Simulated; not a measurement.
# SrSb2O6, r2SCAN: a self-consistent calculation at fixed positions

Program: an electronic-structure code (development build), plane waves with its own PAW datasets. The cell is strained, with displaced atoms. It was generated, and needn't be a real material.

## Input

Lengths are in Å, energies in eV and positions fractional. Keys for the starting density, mixing and convergence are left out.

```yaml
crystal:
  lattice:
    - [2.655208, 4.456077, 0.236882]
    - [-2.563303, 4.403016, 0.092073]
    - [0.147377, 0.193291, 5.541419]
  atoms:
    - { symbol: Sr, position: [0.023611, 0.972259, 0.005222] }
    - { symbol: Sb, position: [0.326544, 0.334018, 0.479786] }
    - { symbol: Sb, position: [0.679653, 0.661012, 0.492578] }
    - { symbol: O, position: [0.387517, 0.623905, 0.30652] }
    - { symbol: O, position: [0.996903, 0.374253, 0.305372] }
    - { symbol: O, position: [0.605618, 0.984281, 0.312316] }
    - { symbol: O, position: [0.001345, 0.6297, 0.700097] }
    - { symbol: O, position: [0.609721, 0.389027, 0.681271] }
    - { symbol: O, position: [0.385399, 0.993886, 0.699364] }
kpoints:
  mp_grid: { grid: [4, 4, 3], shift: [0.0, 0.0, 0.0] }
magnetization:
  spin_polarized: false
scf:
  occupations: { method: fermi_dirac }
  lower_state_search: "off"
hamiltonian:
  pseudopotentials: { kind: paw }
  xc: r2scan
basis:
  ecutwfc: 500
```

## Result

- Free energy: -19966.1668 eV per cell, -2218.4630 eV per atom (its zero depends on the PAW datasets)
- Energy extrapolated to zero smearing: -19966.1668 eV per cell
- Valence electrons: 76
- k-points at the start of the run: 26
- Spin: not polarised

Electrons near each atom are the smooth valence density's integral over a sphere (radii in Å: Sr 1.40, Sb 1.40, O 0.95). The spheres may overlap, only waves up to 11 Å⁻¹ are summed, and the values aren't ionic charges.

| Atom | Electrons |
|---|---|
| Sr 1 | 7.98 |
| Sb 2 | 14.30 |
| Sb 3 | 14.76 |
| O 4 | 5.89 |
| O 5 | 5.91 |
| O 6 | 6.02 |
| O 7 | 5.79 |
| O 8 | 5.85 |
| O 9 | 5.85 |

Long-wave Fourier components of the smooth valence density, as its integral over the cell times exp(-iG·r), in electrons:

| h k l | d, Å | Re | Im |
|---|---|---|---|
| 0 0 1 | 5.524 | -28.6 | -2.15 |
| 1 0 0 | 4.525 | -9.16 | -1.06 |
| 0 1 0 | 4.456 | -9.64 | 2.15 |
| 1 1 0 | 4.421 | -10.3 | -0.92 |
| 1 0 1 | 3.652 | 16.2 | -0.67 |
| 1 1 1 | 3.578 | 16.3 | 1.46 |
| 0 1 -1 | 3.485 | 17.8 | 0.27 |
| 0 1 1 | 3.452 | 15.8 | 1.72 |
| 1 0 -1 | 3.367 | 16.3 | -2.09 |
| 1 1 -1 | 3.338 | 17.1 | -0.59 |
| 0 0 2 | 2.762 | 0.91 | 2.76 |
| 1 -1 0 | 2.606 | 8.22 | -1.52 |
| 2 1 0 | 2.585 | 8.89 | -0.50 |
| 1 2 0 | 2.546 | 6.30 | 0.33 |

This state isn't known to be the ground state.
